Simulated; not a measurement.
# Si4Ta4Ir4, PBE: a self-consistent calculation at fixed positions

Program: an electronic-structure code (development build), plane waves with its own PAW datasets. The cell is strained, with displaced atoms. It was generated, and needn't be a real material.

## Input

Lengths are in Å, energies in eV and positions fractional. Keys for the starting density, mixing and convergence are left out.

```yaml
crystal:
  lattice:
    - [6.479027, -0.036484, 0.018102]
    - [-0.021651, 3.76803, 0.050188]
    - [0.020618, 0.09632, 7.473939]
  atoms:
    - { symbol: Si, position: [0.683707, 0.170298, 0.381863] }
    - { symbol: Si, position: [0.790252, 0.738566, 0.868296] }
    - { symbol: Si, position: [0.235081, 0.253732, 0.131811] }
    - { symbol: Si, position: [0.263107, 0.701197, 0.677175] }
    - { symbol: Ta, position: [0.979331, 0.22055, 0.663227] }
    - { symbol: Ta, position: [0.523502, 0.791681, 0.206983] }
    - { symbol: Ta, position: [0.487303, 0.27506, 0.79761] }
    - { symbol: Ta, position: [0.033421, 0.722565, 0.308736] }
    - { symbol: Ir, position: [0.382596, 0.196453, 0.448911] }
    - { symbol: Ir, position: [0.139989, 0.707941, 0.936746] }
    - { symbol: Ir, position: [0.833357, 0.280595, 0.073705] }
    - { symbol: Ir, position: [0.652437, 0.810532, 0.584597] }
kpoints:
  mp_grid: { grid: [3, 5, 3], shift: [0.5, 0.5, 0.5] }
magnetization:
  spin_polarized: false
scf:
  occupations: { method: fermi_dirac }
  lower_state_search: "off"
hamiltonian:
  pseudopotentials: { kind: paw }
  xc: pbe
basis:
  ecutwfc: 420
```

## Result

- Free energy: -90014.8055 eV per cell, -7501.2338 eV per atom (its zero depends on the PAW datasets)
- Energy extrapolated to zero smearing: -90014.7250 eV per cell
- Valence electrons: 136
- k-points at the start of the run: 23
- Spin: not polarised

Electrons near each atom are the smooth valence density's integral over a sphere (radii in Å: Si 1.40, Ta 1.40, Ir 1.40). The spheres may overlap, only waves up to 11 Å⁻¹ are summed, and the values aren't ionic charges.

| Atom | Electrons |
|---|---|
| Si 1 | 5.67 |
| Si 2 | 4.35 |
| Si 3 | 4.02 |
| Si 4 | 4.56 |
| Ta 5 | 11.19 |
| Ta 6 | 11.42 |
| Ta 7 | 11.36 |
| Ta 8 | 11.06 |
| Ir 9 | 16.65 |
| Ir 10 | 16.56 |
| Ir 11 | 16.25 |
| Ir 12 | 16.77 |

Long-wave Fourier components of the smooth valence density, as the integral over the cell of the density times exp(-iG·r), in electrons:

| h k l | d, Å | Re | Im |
|---|---|---|---|
| 0 0 1 | 7.472 | -2.98 | 1.76 |
| 1 0 0 | 6.479 | -3.32 | 3.19 |
| 1 0 1 | 4.909 | 18.3 | -0.70 |
| 1 0 -1 | 4.881 | 18.0 | -0.16 |
| 0 1 0 | 3.767 | 4.13 | -0.45 |
| 0 0 2 | 3.736 | 6.02 | -5.25 |
| 0 1 1 | 3.400 | -7.07 | 1.59 |
| 0 1 -1 | 3.329 | -17.2 | 3.27 |
| 1 -1 0 | 3.273 | -11.5 | -0.73 |
| 1 0 2 | 3.244 | 25.3 | -1.48 |
| 1 1 0 | 3.240 | -6.01 | 6.96 |
| 2 0 0 | 3.239 | 12.6 | -3.14 |
| 1 0 -2 | 3.228 | -20.8 | 0.54 |
| 1 -1 -1 | 3.020 | -18.6 | -8.17 |

This state isn't known to be the ground state.
